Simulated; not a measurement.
# O8Cd2Te2, a composed functional: a self-consistent calculation at fixed positions

Program: an electronic-structure code (development build), plane waves with its own PAW datasets. The cell is a known structure type with other elements put in, at an estimated volume. It was generated, and needn't be a real material.

## Input

Lengths are in Å, energies in eV and positions fractional. Keys for the starting density, mixing and convergence are left out.

```yaml
crystal:
  lattice:
    - [0.0, 5.567056, 0.0]
    - [5.567056, 0.0, 0.0]
    - [2.783528, 2.783528, -6.024696]
  atoms:
    - { symbol: O, position: [0.235, 0.345, 0.81] }
    - { symbol: O, position: [0.095, 0.205, 0.31] }
    - { symbol: O, position: [0.955, 0.845, 0.81] }
    - { symbol: O, position: [0.595, 0.485, 0.31] }
    - { symbol: O, position: [0.515, 0.905, 0.69] }
    - { symbol: O, position: [0.655, 0.045, 0.19] }
    - { symbol: O, position: [0.795, 0.405, 0.69] }
    - { symbol: O, position: [0.155, 0.765, 0.19] }
    - { symbol: Cd, position: [0.5, 0.5, 0.0] }
    - { symbol: Cd, position: [0.25, 0.75, 0.5] }
    - { symbol: Te, position: [0.0, 0.0, 0.0] }
    - { symbol: Te, position: [0.75, 0.25, 0.5] }
kpoints:
  mp_grid: { grid: [4, 4, 3], shift: [0.0, 0.0, 0.5] }
magnetization:
  spin_polarized: false
scf:
  occupations: { method: fermi_dirac }
  lower_state_search: "off"
hamiltonian:
  pseudopotentials: { kind: paw }
  xc: { exchange: r2scan, correlation: pbesol }
basis:
  ecutwfc: 500
```

## Result

- Free energy: -35111.0254 eV per cell, -2925.9188 eV per atom (its zero depends on the PAW datasets)
- Energy extrapolated to zero smearing: -35111.0240 eV per cell
- Valence electrons: 120
- k-points at the start of the run: 26
- Spin: not polarised

Electrons near each atom are the smooth valence density's integral over a sphere (radii in Å: O 0.95, Cd 1.40, Te 1.40). The spheres may overlap, only waves up to 11 Å⁻¹ are summed, and the values aren't ionic charges.

| Atom | Electrons |
|---|---|
| O 1 | 5.61 |
| O 2 | 5.61 |
| O 3 | 5.61 |
| O 4 | 5.61 |
| O 5 | 5.61 |
| O 6 | 5.61 |
| O 7 | 5.61 |
| O 8 | 5.61 |
| Cd 9 | 18.28 |
| Cd 10 | 18.28 |
| Te 11 | 14.33 |
| Te 12 | 14.33 |

Long-wave Fourier components of the smooth valence density, as its integral over the cell times exp(-iG·r), in electrons:

| h k l | d, Å | Re | Im |
|---|---|---|---|
| 0 1 0 | 5.054 | -2.57 | 2.57 |
| 1 0 0 | 5.054 | -2.57 | -2.57 |
| 0 1 1 | 5.054 | -2.57 | -2.57 |
| 1 0 1 | 5.054 | -2.57 | 2.57 |
| 1 1 0 | 3.295 | 47.7 | 0.00 |
| 1 -1 1 | 3.295 | 47.7 | 0.00 |
| 1 -1 -1 | 3.295 | 47.7 | 0.00 |
| 1 1 2 | 3.295 | 47.7 | 0.00 |
| 0 1 -1 | 3.257 | 0.09 | 0.09 |
| 1 0 -1 | 3.257 | 0.09 | -0.09 |
| 0 1 2 | 3.257 | 0.09 | -0.09 |
| 1 0 2 | 3.257 | 0.09 | 0.09 |
| 0 0 2 | 3.012 | 19.0 | 0.00 |
| 0 2 1 | 2.784 | 22.5 | 0.00 |

This state isn't known to be the ground state.
